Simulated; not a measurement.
# SnS4Ag2Hg, a composed functional: a self-consistent calculation at fixed positions

Program: an electronic-structure code (development build), plane waves with its own PAW datasets. The cell is a known structure type with other elements put in, at an estimated volume. It was generated, and needn't be a real material.

## Input

Lengths are in Å, energies in eV and positions fractional. Keys for the starting density, mixing and convergence are left out.

```yaml
crystal:
  lattice:
    - [0.0, 5.694061, 0.0]
    - [5.694061, 0.0, 0.0]
    - [2.84703, 2.84703, -5.576981]
  atoms:
    - { symbol: Sn, position: [0.5, 0.5, 0.0] }
    - { symbol: S, position: [0.3973, 0.3973, 0.7236] }
    - { symbol: S, position: [0.6027, 0.1209, 0.2764] }
    - { symbol: S, position: [0.8791, 0.8791, 0.7236] }
    - { symbol: S, position: [0.1209, 0.6027, 0.2764] }
    - { symbol: Ag, position: [0.75, 0.25, 0.5] }
    - { symbol: Ag, position: [0.25, 0.75, 0.5] }
    - { symbol: Hg, position: [0.0, 0.0, 0.0] }
kpoints:
  mp_grid: { grid: [2, 2, 2], shift: [0, 0, 0] }
magnetization:
  spin_polarized: false
scf:
  occupations: { method: gaussian, width: 0.2136 }
hamiltonian:
  pseudopotentials: { kind: paw }
  xc:
    exchange: pbe
    correlation: pbe
    exx: { coeff: 0.483, omega: 0.224 }
basis:
  ecutwfc: 420
```

## Result

The hybrid ran on the mesh above. Its free energy and density were then corrected to a 4×4×3 mesh, by adding the change that a PBE run showed between the two meshes.

- Free energy: -38659.9585 eV per cell, -4832.4948 eV per atom (its zero depends on the PAW datasets)
- Valence electrons: 96
- k-points at the start of the run: 4
- Spin: not polarised

Electrons near each atom are the smooth valence density's integral over a sphere (radii in Å: Sn 1.40, S 1.32, Ag 1.40, Hg 1.40). The spheres may overlap, only waves up to 11 Å⁻¹ are summed, and the values aren't ionic charges.

| Atom | Electrons |
|---|---|
| Sn 1 | 12.18 |
| S 2 | 5.49 |
| S 3 | 5.49 |
| S 4 | 5.49 |
| S 5 | 5.49 |
| Ag 6 | 18.44 |
| Ag 7 | 18.44 |
| Hg 8 | 18.52 |

Long-wave Fourier components of the smooth valence density, as its integral over the cell times exp(-iG·r), in electrons:

| h k l | d, Å | Re | Im |
|---|---|---|---|
| 0 0 1 | 5.577 | -7.91 | 0.00 |
| 0 1 0 | 5.072 | 4.92 | 0.00 |
| 0 1 1 | 5.072 | 4.92 | 0.00 |
| 1 0 0 | 5.072 | 4.92 | 0.00 |
| 1 0 1 | 5.072 | 4.92 | 0.00 |
| 1 1 1 | 4.026 | -5.07 | 0.00 |
| 1 -1 0 | 4.026 | -5.07 | 0.00 |
| 1 1 0 | 3.264 | 48.8 | 11.9 |
| 1 1 2 | 3.264 | 48.8 | -11.9 |
| 1 -1 1 | 3.264 | 48.8 | 11.9 |
| 1 -1 -1 | 3.264 | 48.8 | -11.9 |
| 0 1 2 | 3.113 | 5.20 | 0.00 |
| 0 1 -1 | 3.113 | 5.20 | 0.00 |
| 1 0 2 | 3.113 | 5.20 | 0.00 |

This state isn't known to be the ground state.
